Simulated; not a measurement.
# Hg2Yb2, PBE: a self-consistent calculation at fixed positions

Program: an electronic-structure code (development build), plane waves with its own PAW datasets. The cell matches entry 1537666 of the Crystallography Open Database, at 1.003 times its volume per atom.

## Input

Lengths are in Å, energies in eV and positions fractional. Keys for the starting density, mixing and convergence are left out.

```yaml
crystal:
  lattice:
    - [3.73831369, 0.0, 0.0]
    - [0.0, 7.47662738, 0.0]
    - [0.0, 0.0, 3.73831369]
  atoms:
    - { symbol: Hg, position: [0.0, 0.0, 0.0] }
    - { symbol: Hg, position: [0.0, 0.5, 0.0] }
    - { symbol: Yb, position: [0.5, 0.25, 0.5] }
    - { symbol: Yb, position: [0.5, 0.75, 0.5] }
kpoints:
  mp_grid: { grid: [5, 3, 5], shift: [0.0, 0.5, 0.0] }
magnetization:
  spin_polarized: true
scf:
  occupations: { method: gaussian, width: 0.2182 }
hamiltonian:
  pseudopotentials: { kind: paw }
  xc: pbe
basis:
  ecutwfc: 420
```

## Result

- Free energy: -55219.2477 eV per cell, -13804.8119 eV per atom (its zero depends on the PAW datasets)
- Energy extrapolated to zero smearing: -55219.1824 eV per cell
- Valence electrons: 88
- k-points at the start of the run: 12
- Spin: collinear, with every site's spin moment under 0.01 μB

Electrons near each atom are the smooth valence density's integral over a sphere (radii in Å: Hg 1.40, Yb 1.40). The spheres may overlap, only waves up to 11 Å⁻¹ are summed, and the values aren't ionic charges.

| Atom | Electrons |
|---|---|
| Hg 1 | 18.65 |
| Hg 2 | 18.65 |
| Yb 3 | 22.01 |
| Yb 4 | 22.01 |

Long-wave Fourier components of the smooth valence density, as its integral over the cell times exp(-iG·r), in electrons:

| h k l | d, Å | Re | Im |
|---|---|---|---|
| 0 0 1 | 3.738 | -7.49 | 0.00 |
| 0 2 0 | 3.738 | -7.48 | 0.00 |
| 1 0 0 | 3.738 | -7.49 | 0.00 |
| 0 2 1 | 2.643 | 52.5 | 0.00 |
| 0 2 -1 | 2.643 | 52.5 | 0.00 |
| 1 0 1 | 2.643 | 52.4 | 0.00 |
| 1 0 -1 | 2.643 | 52.4 | 0.00 |
| 1 2 0 | 2.643 | 52.5 | 0.00 |
| 1 -2 0 | 2.643 | 52.5 | 0.00 |
| 1 2 1 | 2.158 | -8.70 | 0.00 |
| 1 2 -1 | 2.158 | -8.70 | 0.00 |
| 1 -2 1 | 2.158 | -8.70 | 0.00 |
| 1 -2 -1 | 2.158 | -8.70 | 0.00 |
| 0 0 2 | 1.869 | 35.9 | 0.00 |

This state isn't known to be the ground state.
